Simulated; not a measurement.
# Ba2Si2Zn2, HSE06: a self-consistent calculation at fixed positions

Program: an electronic-structure code (development build), plane waves with its own PAW datasets. The cell is strained, with displaced atoms. It was generated, and needn't be a real material.

## Input

Lengths are in Å, energies in eV and positions fractional. Keys for the starting density, mixing and convergence are left out.

```yaml
crystal:
  lattice:
    - [2.20165, 3.786387, 0.064632]
    - [-2.246788, 3.812448, 0.022628]
    - [0.092712, 0.111198, 9.556301]
  atoms:
    - { symbol: Ba, position: [0.071008, 0.960834, 0.028821] }
    - { symbol: Ba, position: [0.961762, 0.007292, 0.507182] }
    - { symbol: Si, position: [0.337054, 0.367636, 0.252501] }
    - { symbol: Si, position: [0.662291, 0.638313, 0.735478] }
    - { symbol: Zn, position: [0.326097, 0.308737, 0.727201] }
    - { symbol: Zn, position: [0.705901, 0.663621, 0.244588] }
kpoints:
  mp_grid: { grid: [3, 3, 1], shift: [0, 0, 0] }
magnetization:
  spin_polarized: false
scf:
  occupations: { method: fermi_dirac }
hamiltonian:
  pseudopotentials: { kind: paw }
  xc: hse06
basis:
  ecutwfc: 420
```

## Result

The hybrid ran on the mesh above. Its free energy and density were then corrected to a 5×5×2 mesh, by adding the change that a PBE run showed between the two meshes.

- Free energy: -19821.1032 eV per cell, -3303.5172 eV per atom (its zero depends on the PAW datasets)
- Valence electrons: 52
- k-points at the start of the run: 5
- Spin: not polarised

Electrons near each atom are the smooth valence density's integral over a sphere (radii in Å: Ba 1.40, Si 1.40, Zn 1.40). The spheres may overlap, only waves up to 11 Å⁻¹ are summed, and the values aren't ionic charges.

| Atom | Electrons |
|---|---|
| Ba 1 | 7.40 |
| Ba 2 | 7.40 |
| Si 3 | 3.29 |
| Si 4 | 3.23 |
| Zn 5 | 11.28 |
| Zn 6 | 11.33 |

Long-wave Fourier components of the smooth valence density, as the integral over the cell of the density times exp(-iG·r), in electrons:

| h k l | d, Å | Re | Im |
|---|---|---|---|
| 0 0 1 | 9.553 | -1.79 | -1.28 |
| 0 0 2 | 4.777 | -13.2 | -6.81 |
| 0 1 0 | 3.859 | -1.15 | 0.30 |
| 1 0 0 | 3.818 | 0.24 | -0.28 |
| 1 1 0 | 3.798 | -4.24 | 0.19 |
| 0 1 -1 | 3.584 | -13.8 | 1.73 |
| 1 0 1 | 3.580 | 13.8 | -3.85 |
| 0 1 1 | 3.572 | 14.2 | 3.61 |
| 1 1 1 | 3.558 | -9.80 | -3.22 |
| 1 0 -1 | 3.511 | -13.3 | 0.61 |
| 1 1 -1 | 3.502 | 11.1 | -2.40 |
| 0 0 3 | 3.184 | 2.59 | -0.62 |
| 1 0 2 | 3.024 | 11.7 | -1.49 |
| 0 1 -2 | 3.009 | 16.5 | 1.11 |

This state isn't known to be the ground state.
